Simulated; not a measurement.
# Ce2, a composed functional: a self-consistent calculation at fixed positions

Program: an electronic-structure code (development build), plane waves with its own PAW datasets. The cell is strained, with displaced atoms. It was generated, and needn't be a real material.

## Input

Lengths are in Å, energies in eV and positions fractional. Keys for the starting density, mixing and convergence are left out.

```yaml
crystal:
  lattice:
    - [1.57715086, 3.03724879, 0.01988091]
    - [1.59394079, -3.04589671, -0.01500398]
    - [-0.00826903, -0.03046549, -5.36685615]
  atoms:
    - { symbol: Ce, position: [0.07926443, 0.87454347, 0.73648643] }
    - { symbol: Ce, position: [0.90867467, 0.10809322, 0.24702896] }
kpoints:
  mp_grid: { grid: [4, 4, 2], shift: [0, 0, 0] }
magnetization:
  spin_polarized: false
scf:
  occupations: { method: methfessel_paxton, width: 0.2016 }
hamiltonian:
  pseudopotentials: { kind: paw }
  xc:
    exchange: pbe
    correlation: pbe
    exx: { coeff: 0.106, omega: 0.213 }
basis:
  ecutwfc: 420
```

## Result

The hybrid ran on the mesh above. Its free energy and density were then corrected to a 6×6×4 mesh, by adding the change that a PBE run showed between the two meshes.

- Free energy: -13153.2147 eV per cell, -6576.6074 eV per atom (its zero depends on the PAW datasets)
- Valence electrons: 24
- k-points at the start of the run: 20
- Spin: not polarised

Electrons near each atom are the smooth valence density's integral over a sphere (radii in Å: Ce 1.40). The spheres may overlap, only waves up to 11 Å⁻¹ are summed, and the values aren't ionic charges.

| Atom | Electrons |
|---|---|
| Ce 1 | 9.63 |
| Ce 2 | 9.63 |

Long-wave Fourier components of the smooth valence density, as its integral over the cell times exp(-iG·r), in electrons:

| h k l | d, Å | Re | Im |
|---|---|---|---|
| 0 0 1 | 5.367 | -0.59 | -0.03 |
| 1 -1 0 | 3.041 | 2.77 | -0.05 |
| 0 1 0 | 2.818 | 5.99 | 0.33 |
| 1 0 0 | 2.806 | 6.85 | 0.26 |
| 0 0 2 | 2.683 | -7.07 | -0.73 |
| 1 -1 -1 | 2.659 | -6.72 | 0.46 |
| 1 -1 1 | 2.633 | 6.41 | 0.23 |
| 0 1 1 | 2.498 | -4.19 | -0.45 |
| 1 0 -1 | 2.494 | -3.26 | 0.05 |
| 0 1 -1 | 2.493 | 3.84 | 0.01 |
| 1 0 1 | 2.478 | 2.80 | 0.25 |
| 1 -1 -2 | 2.024 | -0.67 | 0.08 |
| 1 -1 2 | 2.001 | -0.98 | -0.09 |
| 1 0 -2 | 1.947 | -2.06 | 0.14 |

This state isn't known to be the ground state.
